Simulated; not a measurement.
# Ca2Cr2O8, a composed functional: a self-consistent calculation at fixed positions

Program: an electronic-structure code (development build), plane waves with its own PAW datasets. The cell is a slab in vacuum. It was generated, and needn't be a real material.

## Input

Lengths are in Å, energies in eV and positions fractional. Keys for the starting density, mixing and convergence are left out.

```yaml
crystal:
  lattice:
    - [6.258191, 0.0, 0.0]
    - [1.618183, -5.873067, 0.0]
    - [0.0, 0.0, 20.60134775]
  atoms:
    - { symbol: Ca, position: [0.284377, 0.294259, 0.52848344] }
    - { symbol: Ca, position: [0.674151, 0.687618, 0.47232024] }
    - { symbol: Cr, position: [0.059688, 0.047282, 0.41259437] }
    - { symbol: Cr, position: [0.882058, 0.907763, 0.58740564] }
    - { symbol: O, position: [0.538341, 0.551654, 0.56996893] }
    - { symbol: O, position: [0.993566, 0.68148, 0.54954321] }
    - { symbol: O, position: [0.890042, 0.897535, 0.41363025] }
    - { symbol: O, position: [0.651986, 0.016871, 0.54889623] }
    - { symbol: O, position: [0.421588, 0.423605, 0.43293599] }
    - { symbol: O, position: [0.298845, 0.9755, 0.45103763] }
    - { symbol: O, position: [0.065148, 0.090762, 0.58403489] }
    - { symbol: O, position: [0.960328, 0.302184, 0.44896947] }
kpoints:
  mp_grid: { grid: [3, 3, 1], shift: [0.0, 0.5, 0.0] }
magnetization:
  spin_polarized: false
scf:
  occupations: { method: fermi_dirac }
  lower_state_search: "off"
hamiltonian:
  pseudopotentials: { kind: paw }
  xc: { exchange: { slater: 0.58, rpbe: 0.42 }, correlation: pbe }
efield:
  axis: 3
  dipole_correction: true
basis:
  ecutwfc: 420
```

## Result

- Free energy: -14674.1576 eV per cell, -1222.8465 eV per atom (its zero depends on the PAW datasets)
- Energy extrapolated to zero smearing: -14673.8989 eV per cell
- Valence electrons: 96
- k-points at the start of the run: 5
- Spin: not polarised

Electrons near each atom are the smooth valence density's integral over a sphere (radii in Å: Ca 1.40, Cr 1.40, O 0.95). The spheres may overlap, only waves up to 11 Å⁻¹ are summed, and the values aren't ionic charges.

| Atom | Electrons |
|---|---|
| Ca 1 | 8.41 |
| Ca 2 | 8.38 |
| Cr 3 | 15.92 |
| Cr 4 | 15.65 |
| O 5 | 5.29 |
| O 6 | 5.71 |
| O 7 | 5.73 |
| O 8 | 5.66 |
| O 9 | 5.30 |
| O 10 | 5.64 |
| O 11 | 5.50 |
| O 12 | 5.59 |

Long-wave Fourier components of the smooth valence density, as its integral over the cell times exp(-iG·r), in electrons:

| h k l | d, Å | Re | Im |
|---|---|---|---|
| 0 0 1 | 20.601 | -86.8 | 0.02 |
| 0 0 2 | 10.301 | 62.1 | -0.06 |
| 0 0 3 | 6.867 | -29.4 | 0.12 |
| 1 0 0 | 6.033 | 19.7 | 3.82 |
| 0 1 0 | 5.873 | 22.0 | 2.23 |
| 1 0 1 | 5.790 | -21.3 | -4.40 |
| 1 0 -1 | 5.790 | -10.9 | -1.86 |
| 0 1 1 | 5.648 | -22.1 | -2.69 |
| 0 1 -1 | 5.648 | -14.2 | -0.91 |
| 1 0 2 | 5.206 | 15.4 | 3.41 |
| 1 0 -2 | 5.206 | -2.19 | -0.75 |
| 0 0 4 | 5.150 | -2.44 | -0.17 |
| 0 1 2 | 5.102 | 14.9 | 2.11 |
| 0 1 -2 | 5.102 | 1.43 | -0.76 |

This state isn't known to be the ground state.
